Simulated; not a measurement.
# DyMn3PrAl8, r2SCAN: a self-consistent calculation at fixed positions

Program: an electronic-structure code (development build), plane waves with its own PAW datasets. The cell is a crystal's, with a point defect. It was generated, and needn't be a real material.

## Input

Lengths are in Å, energies in eV and positions fractional. Keys for the starting density, mixing and convergence are left out.

```yaml
crystal:
  lattice:
    - [0.018106, 0.010771, 5.37019]
    - [4.758793, -4.604015, 2.69145]
    - [4.871233, 4.734561, -2.660075]
  atoms:
    - { symbol: Dy, position: [0.992841, 0.012261, 0.003493] }
    - { symbol: Mn, position: [0.492335, 0.994847, 0.494901] }
    - { symbol: Mn, position: [0.50528, 0.497975, 0.998788] }
    - { symbol: Mn, position: [0.995248, 0.006096, 0.500757] }
    - { symbol: Pr, position: [0.997701, 0.498845, 0.996636] }
    - { symbol: Al, position: [0.49993, 0.777896, 0.78133] }
    - { symbol: Al, position: [0.280188, 0.214349, 0.784807] }
    - { symbol: Al, position: [0.51917, 0.212503, 0.218792] }
    - { symbol: Al, position: [0.716176, 0.784008, 0.210204] }
    - { symbol: Al, position: [0.998293, 0.343559, 0.339839] }
    - { symbol: Al, position: [0.340441, 0.667365, 0.334303] }
    - { symbol: Al, position: [0.998696, 0.671743, 0.667548] }
    - { symbol: Al, position: [0.664409, 0.335839, 0.665764] }
kpoints:
  mp_grid: { grid: [4, 3, 3], shift: [0.0, 0.0, 0.5] }
magnetization:
  spin_polarized: false
scf:
  occupations: { method: methfessel_paxton, width: 0.0402 }
hamiltonian:
  pseudopotentials: { kind: paw }
  xc: r2scan
basis:
  ecutwfc: 500
```

## Result

- Free energy: -33593.7669 eV per cell, -2584.1359 eV per atom (its zero depends on the PAW datasets)
- Energy extrapolated to zero smearing: -33593.7663 eV per cell
- Valence electrons: 102
- k-points at the start of the run: 19
- Spin: not polarised

Electrons near each atom are the smooth valence density's integral over a sphere (radii in Å: Dy 1.40, Mn 1.40, Pr 1.40, Al 1.40). The spheres may overlap, only waves up to 11 Å⁻¹ are summed, and the values aren't ionic charges.

| Atom | Electrons |
|---|---|
| Dy 1 | 17.78 |
| Mn 2 | 14.36 |
| Mn 3 | 14.58 |
| Mn 4 | 14.38 |
| Pr 5 | 10.94 |
| Al 6 | 2.13 |
| Al 7 | 2.08 |
| Al 8 | 2.11 |
| Al 9 | 2.08 |
| Al 10 | 1.95 |
| Al 11 | 1.93 |
| Al 12 | 1.97 |
| Al 13 | 1.95 |

Long-wave Fourier components of the smooth valence density, as its integral over the cell times exp(-iG·r), in electrons:

| h k l | d, Å | Re | Im |
|---|---|---|---|
| 0 0 1 | 6.800 | 12.3 | -0.37 |
| 0 1 0 | 6.616 | 18.2 | -1.54 |
| 0 1 1 | 4.814 | -29.8 | -2.36 |
| 1 1 0 | 4.703 | 17.9 | -2.18 |
| 1 0 -1 | 4.677 | 9.84 | 1.27 |
| 0 1 -1 | 4.673 | -29.5 | -0.32 |
| 1 0 0 | 4.664 | 10.0 | 1.31 |
| 1 1 -1 | 4.649 | 17.5 | 0.23 |
| 0 0 2 | 3.400 | 49.3 | 0.47 |
| 1 1 1 | 3.383 | 17.8 | 0.24 |
| 1 0 -2 | 3.357 | 8.29 | 2.09 |
| 1 0 1 | 3.343 | 8.44 | 1.54 |
| 1 2 0 | 3.330 | 8.46 | -2.91 |
| 1 1 -2 | 3.322 | 17.6 | -0.27 |

This state isn't known to be the ground state.
